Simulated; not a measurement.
# N4Li4H8, r2SCAN: a self-consistent calculation at fixed positions

Program: an electronic-structure code (development build), plane waves with its own PAW datasets. The cell comes from a database entry, at a slightly scaled volume.

## Input

Lengths are in Å, energies in eV and positions fractional. Keys for the starting density, mixing and convergence are left out.

```yaml
crystal:
  lattice:
    - [0.0, 5.061419, 0.0]
    - [5.061419, 0.0, 0.0]
    - [2.53071, 2.53071, -5.131674]
  atoms:
    - { symbol: "N", position: [0.641, 0.653, 0.226] }
    - { symbol: "N", position: [0.347, 0.867, 0.774] }
    - { symbol: "N", position: [0.133, 0.121, 0.226] }
    - { symbol: "N", position: [0.879, 0.359, 0.774] }
    - { symbol: Li, position: [0.503, 0.003, 0.994] }
    - { symbol: Li, position: [0.997, 0.497, 0.006] }
    - { symbol: H, position: [0.512458, 0.48672, 0.237793] }
    - { symbol: H, position: [0.51328, 0.750251, 0.762207] }
    - { symbol: H, position: [0.249749, 0.275487, 0.237793] }
    - { symbol: H, position: [0.724513, 0.487542, 0.762207] }
    - { symbol: H, position: [0.623865, 0.565042, 0.411055] }
    - { symbol: H, position: [0.434958, 0.034921, 0.588945] }
    - { symbol: H, position: [0.965079, 0.023903, 0.411055] }
    - { symbol: H, position: [0.976097, 0.376135, 0.588945] }
    - { symbol: Li, position: [0.0, 0.0, 0.0] }
    - { symbol: Li, position: [0.25, 0.75, 0.5] }
kpoints:
  mp_grid: { grid: [4, 4, 4], shift: [0.0, 0.0, 0.0] }
magnetization:
  spin_polarized: false
scf:
  occupations: { method: fermi_dirac }
  lower_state_search: "off"
hamiltonian:
  pseudopotentials: { kind: paw }
  xc: r2scan
total_charge: 1
basis:
  ecutwfc: 500
```

## Result

- Free energy: -2496.4302 eV per cell, -156.0269 eV per atom (its zero depends on the PAW datasets)
- Energy extrapolated to zero smearing: -2496.3394 eV per cell
- Valence electrons: 39
- k-points at the start of the run: 14
- Spin: not polarised

Electrons near each atom are the smooth valence density's integral over a sphere (radii in Å: N 1.02, Li 1.40, H 0.66). The spheres may overlap, only waves up to 11 Å⁻¹ are summed, and the values aren't ionic charges.

| Atom | Electrons |
|---|---|
| N 1 | 5.20 |
| N 2 | 5.20 |
| N 3 | 5.20 |
| N 4 | 5.20 |
| Li 5 | 3.08 |
| Li 6 | 3.08 |
| H 7 | 0.96 |
| H 8 | 0.96 |
| H 9 | 0.96 |
| H 10 | 0.96 |
| H 11 | 0.95 |
| H 12 | 0.95 |
| H 13 | 0.95 |
| H 14 | 0.95 |
| Li 15 | 3.25 |
| Li 16 | 2.86 |

Long-wave Fourier components of the smooth valence density, as its integral over the cell times exp(-iG·r), in electrons:

| h k l | d, Å | Re | Im |
|---|---|---|---|
| 0 0 1 | 5.132 | 5.25 | 0.00 |
| 0 1 0 | 4.539 | 1.88 | 2.02 |
| 0 1 1 | 4.539 | 1.88 | -2.02 |
| 1 0 0 | 4.539 | 1.88 | -2.02 |
| 1 0 1 | 4.539 | 1.88 | 2.02 |
| 1 -1 0 | 3.579 | -2.70 | 0.00 |
| 1 1 1 | 3.579 | -2.70 | 0.00 |
| 1 1 0 | 2.936 | -0.02 | -15.7 |
| 1 1 2 | 2.936 | -0.02 | 15.7 |
| 1 -1 1 | 2.936 | -0.02 | -15.7 |
| 1 -1 -1 | 2.936 | -0.02 | 15.7 |
| 0 1 -1 | 2.834 | 1.94 | -1.39 |
| 0 1 2 | 2.834 | 1.94 | 1.39 |
| 1 0 2 | 2.834 | 1.94 | -1.39 |

This state isn't known to be the ground state.
